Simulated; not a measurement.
# SNd, PBE: a self-consistent calculation at fixed positions

Program: an electronic-structure code (development build), plane waves with its own PAW datasets. The cell is a known structure type with other elements put in, at an estimated volume. It was generated, and needn't be a real material.

## Input

Lengths are in Å, energies in eV and positions fractional. Keys for the starting density, mixing and convergence are left out.

```yaml
crystal:
  lattice:
    - [0.0, 2.878061, 2.878061]
    - [2.878061, 0.0, 2.878061]
    - [2.878061, 2.878061, 0.0]
  atoms:
    - { symbol: S, position: [0.5, 0.5, 0.5] }
    - { symbol: Nd, position: [0.0, 0.0, 0.0] }
kpoints:
  mp_grid: { grid: [5, 5, 5], shift: [0.0, 0.0, 0.0] }
magnetization:
  spin_polarized: false
scf:
  occupations: { method: fermi_dirac }
  lower_state_search: "off"
hamiltonian:
  pseudopotentials: { kind: paw }
  xc: pbe
basis:
  ecutwfc: 420
```

## Result

- Free energy: -8235.8143 eV per cell, -4117.9071 eV per atom (its zero depends on the PAW datasets)
- Energy extrapolated to zero smearing: -8235.5251 eV per cell
- Valence electrons: 20
- k-points at the start of the run: 10
- Spin: not polarised

Electrons near each atom are the smooth valence density's integral over a sphere (radii in Å: S 1.32, Nd 1.40). The spheres may overlap, only waves up to 11 Å⁻¹ are summed, and the values aren't ionic charges.

| Atom | Electrons |
|---|---|
| S 1 | 5.43 |
| Nd 2 | 11.56 |

Long-wave Fourier components of the smooth valence density, as its integral over the cell times exp(-iG·r), in electrons:

| h k l | d, Å | Re | Im |
|---|---|---|---|
| 0 0 1 | 3.323 | 4.27 | 0.00 |
| 0 1 0 | 3.323 | 4.27 | 0.00 |
| 1 0 0 | 3.323 | 4.27 | 0.00 |
| 1 1 1 | 3.323 | 4.27 | 0.00 |
| 0 1 1 | 2.878 | 8.67 | 0.00 |
| 1 0 1 | 2.878 | 8.67 | 0.00 |
| 1 1 0 | 2.878 | 8.67 | 0.00 |
| 0 1 -1 | 2.035 | 4.19 | 0.00 |
| 1 0 -1 | 2.035 | 4.19 | 0.00 |
| 1 1 2 | 2.035 | 4.19 | 0.00 |
| 1 2 1 | 2.035 | 4.19 | 0.00 |
| 1 -1 0 | 2.035 | 4.19 | 0.00 |
| 2 1 1 | 2.035 | 4.19 | 0.00 |
| 0 1 2 | 1.736 | 1.80 | 0.00 |

This state isn't known to be the ground state.
